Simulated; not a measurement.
# KPSe2, PBE: a self-consistent calculation at fixed positions

Program: an electronic-structure code (development build), plane waves with its own PAW datasets. The cell is a known structure type with other elements put in, then strained and with its atoms displaced. It was generated, and needn't be a real material.

## Input

Lengths are in Å, energies in eV and positions fractional. Keys for the starting density, mixing and convergence are left out.

```yaml
crystal:
  lattice:
    - [2.048407, 3.545501, -0.018761]
    - [-2.00613, 3.521093, 0.000256]
    - [-0.048169, -2.374675, 7.269681]
  atoms:
    - { symbol: K, position: [0.964744, 0.021398, 0.997396] }
    - { symbol: P, position: [0.543871, 0.564131, 0.533721] }
    - { symbol: Se, position: [0.241178, 0.253347, 0.722871] }
    - { symbol: Se, position: [0.801533, 0.717943, 0.317005] }
kpoints:
  mp_grid: { grid: [5, 5, 3], shift: [0.5, 0.0, 0.5] }
magnetization:
  spin_polarized: false
scf:
  occupations: { method: fermi_dirac }
  lower_state_search: "off"
hamiltonian:
  pseudopotentials: { kind: paw }
  xc: pbe
basis:
  ecutwfc: 420
```

## Result

- Free energy: -13232.8502 eV per cell, -3308.2125 eV per atom (its zero depends on the PAW datasets)
- Energy extrapolated to zero smearing: -13232.8490 eV per cell
- Valence electrons: 46
- k-points at the start of the run: 38
- Spin: not polarised

Electrons near each atom are the smooth valence density's integral over a sphere (radii in Å: K 1.40, P 1.39, Se 1.40). The spheres may overlap, only waves up to 11 Å⁻¹ are summed, and the values aren't ionic charges.

| Atom | Electrons |
|---|---|
| K 1 | 7.90 |
| P 2 | 4.01 |
| Se 3 | 14.96 |
| Se 4 | 14.88 |

Long-wave Fourier components of the smooth valence density, as its integral over the cell times exp(-iG·r), in electrons:

| h k l | d, Å | Re | Im |
|---|---|---|---|
| 0 0 1 | 7.263 | -4.78 | 2.04 |
| 0 0 2 | 3.632 | -11.7 | 4.29 |
| 1 1 -1 | 3.490 | 8.87 | 1.68 |
| 1 0 0 | 3.483 | 7.88 | 1.19 |
| 0 1 0 | 3.457 | 1.04 | -0.30 |
| 1 0 -1 | 3.373 | -15.8 | 1.20 |
| 1 1 0 | 3.356 | -16.1 | 0.24 |
| 0 1 -1 | 3.326 | -13.4 | -5.75 |
| 1 1 -2 | 2.971 | 25.0 | 3.85 |
| 0 1 1 | 2.951 | 27.4 | -2.22 |
| 1 0 1 | 2.951 | 24.6 | -4.44 |
| 1 0 -2 | 2.760 | 11.2 | 1.60 |
| 1 1 1 | 2.737 | 11.1 | 0.20 |
| 0 1 -2 | 2.721 | 15.6 | 3.59 |

This state isn't known to be the ground state.
